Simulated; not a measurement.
# Au3Eu2Si4, PBE: a self-consistent calculation at fixed positions

Program: an electronic-structure code (development build), plane waves with its own PAW datasets. The cell is a crystal's, with a point defect. It was generated, and needn't be a real material.

## Input

Lengths are in Å, energies in eV and positions fractional. Keys for the starting density, mixing and convergence are left out.

```yaml
crystal:
  lattice:
    - [-2.193385, 2.06657, 5.328657]
    - [4.465096, 0.03107, 0.01964]
    - [2.255526, 6.674777, -5.500275]
  atoms:
    - { symbol: Au, position: [0.623822, 0.255732, 0.109836] }
    - { symbol: Au, position: [0.356834, 0.788773, 0.836905] }
    - { symbol: Au, position: [0.859743, 0.706156, 0.370678] }
    - { symbol: Eu, position: [0.000912, 0.023505, 0.976073] }
    - { symbol: Eu, position: [0.452968, 0.99245, 0.467821] }
    - { symbol: Si, position: [0.076553, 0.410324, 0.269681] }
    - { symbol: Si, position: [0.57344, 0.356553, 0.801976] }
    - { symbol: Si, position: [0.435284, 0.650711, 0.187869] }
    - { symbol: Si, position: [0.935648, 0.69242, 0.705899] }
kpoints:
  mp_grid: { grid: [4, 4, 3], shift: [0.0, 0.5, 0.0] }
magnetization:
  spin_polarized: false
scf:
  occupations: { method: fermi_dirac }
  lower_state_search: "off"
hamiltonian:
  pseudopotentials: { kind: paw }
  xc: pbe
basis:
  ecutwfc: 420
```

## Result

- Free energy: -59514.3273 eV per cell, -6612.7030 eV per atom (its zero depends on the PAW datasets)
- Energy extrapolated to zero smearing: -59513.4415 eV per cell
- Valence electrons: 107
- k-points at the start of the run: 24
- Spin: not polarised

Electrons near each atom are the smooth valence density's integral over a sphere (radii in Å: Au 1.40, Eu 1.40, Si 1.40). The spheres may overlap, only waves up to 11 Å⁻¹ are summed, and the values aren't ionic charges.

| Atom | Electrons |
|---|---|
| Au 1 | 17.91 |
| Au 2 | 17.97 |
| Au 3 | 17.83 |
| Eu 4 | 14.67 |
| Eu 5 | 14.63 |
| Si 6 | 3.28 |
| Si 7 | 3.27 |
| Si 8 | 3.38 |
| Si 9 | 3.27 |

Long-wave Fourier components of the smooth valence density, as its integral over the cell times exp(-iG·r), in electrons:

| h k l | d, Å | Re | Im |
|---|---|---|---|
| 0 0 1 | 8.206 | 11.8 | -9.79 |
| 1 0 0 | 5.440 | -10.6 | 7.02 |
| 1 0 -1 | 5.378 | -19.3 | 1.29 |
| 0 1 0 | 4.137 | 18.1 | 13.2 |
| 1 -1 -1 | 4.110 | 17.6 | 13.9 |
| 0 0 2 | 4.103 | 11.1 | 20.7 |
| 1 0 1 | 3.993 | 22.2 | -6.04 |
| 0 1 1 | 3.925 | -6.72 | -9.35 |
| 1 0 -2 | 3.921 | -7.49 | -6.51 |
| 1 -1 0 | 3.870 | -14.1 | -17.5 |
| 1 -1 -2 | 3.507 | 6.29 | -9.01 |
| 0 1 -1 | 3.500 | 13.1 | -20.3 |
| 0 1 2 | 3.145 | -12.3 | -3.10 |
| 1 -1 1 | 3.100 | -11.1 | 1.33 |

This state isn't known to be the ground state.
